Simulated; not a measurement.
# CuAgF3, r2SCAN +U with spin-orbit coupling: a self-consistent calculation at fixed positions

Program: an electronic-structure code (development build), plane waves with its own PAW datasets. The cell is a known structure type with other elements put in, at an estimated volume. It was generated, and needn't be a real material.

## Input

Lengths are in Å, energies in eV and positions fractional. Keys for the starting density, mixing and convergence are left out.

```yaml
crystal:
  lattice:
    - [3.820241, 0.0, 0.0]
    - [0.0, 3.820241, 0.0]
    - [0.0, 0.0, 3.820241]
  atoms:
    - { symbol: Cu, position: [0.5, 0.5, 0.5], spin: 1, spin_axis: [0.0, 0.0, 1.0] }
    - { symbol: Ag, position: [0.0, 0.0, 0.0] }
    - { symbol: F, position: [0.5, 0.5, 0.0] }
    - { symbol: F, position: [0.0, 0.5, 0.5] }
    - { symbol: F, position: [0.5, 0.0, 0.5] }
kpoints:
  mp_grid: { grid: [5, 5, 5], shift: [0.0, 0.0, 0.0] }
magnetization:
  noncollinear: true
  spin_orbit: true
scf:
  occupations: { method: fermi_dirac, width: 0.0526 }
hamiltonian:
  pseudopotentials: { kind: paw_fr }
  xc: r2scan
  hubbard:
    projectors: all-electron-ortho-atomic
    sites: [{ species: Cu, l: d, u_eff: 1.31 }]
basis:
  ecutwfc: 500
```

## Result

- Free energy: -16653.3530 eV per cell, -3330.6706 eV per atom (its zero depends on the PAW datasets)
- Energy extrapolated to zero smearing: -16653.3495 eV per cell
- Valence electrons: 59
- k-points at the start of the run: 18
- Spin: spinor wavefunctions
- Total spin moment of the cell: about (0.0, 0.0, 1.0) μB

Electrons near each atom are the smooth valence density's integral over a sphere (radii in Å: Cu 1.40, Ag 1.40, F 0.96). The spheres may overlap, only waves up to 11 Å⁻¹ are summed, and the values aren't ionic charges. The spin moments are the program's own, under a smooth weight round each atom that overlaps its neighbours', so an atom can show some of a neighbour's spin and they needn't add up to the total.

| Atom | Electrons | Spin moment (x, y, z), μB |
|---|---|---|
| Cu 1 | 19.55 | 0.00, 0.00, 0.78 |
| Ag 2 | 17.78 | 0.00, 0.00, 0.00 |
| F 3 | 6.77 | 0.00, 0.00, 0.14 |
| F 4 | 6.77 | 0.00, 0.00, 0.14 |
| F 5 | 6.77 | 0.00, 0.00, 0.14 |

Eigenvalues of the Hubbard occupation matrices (spin and orbital together):

- Cu 1 3d: 0.63 0.63 0.99 0.99 1.00 1.00 1.00 1.00 1.00 1.00

Long-wave Fourier components of the smooth valence density, as the integral over the cell of the density times exp(-iG·r), in electrons:

| h k l | d, Å | Re | Im |
|---|---|---|---|
| 0 0 1 | 3.820 | -7.23 | 0.00 |
| 0 1 0 | 3.820 | -7.23 | 0.00 |
| 1 0 0 | 3.820 | -7.23 | 0.00 |
| 0 1 1 | 2.701 | 20.3 | 0.00 |
| 0 1 -1 | 2.701 | 20.3 | 0.00 |
| 1 0 1 | 2.701 | 20.3 | 0.00 |
| 1 0 -1 | 2.701 | 20.3 | 0.00 |
| 1 1 0 | 2.701 | 20.3 | 0.00 |
| 1 -1 0 | 2.701 | 20.3 | 0.00 |
| 1 1 1 | 2.206 | 10.6 | 0.00 |
| 1 1 -1 | 2.206 | 10.6 | 0.00 |
| 1 -1 1 | 2.206 | 10.6 | 0.00 |
| 1 -1 -1 | 2.206 | 10.6 | 0.00 |
| 0 0 2 | 1.910 | 30.4 | 0.00 |

This state isn't known to be the ground state.
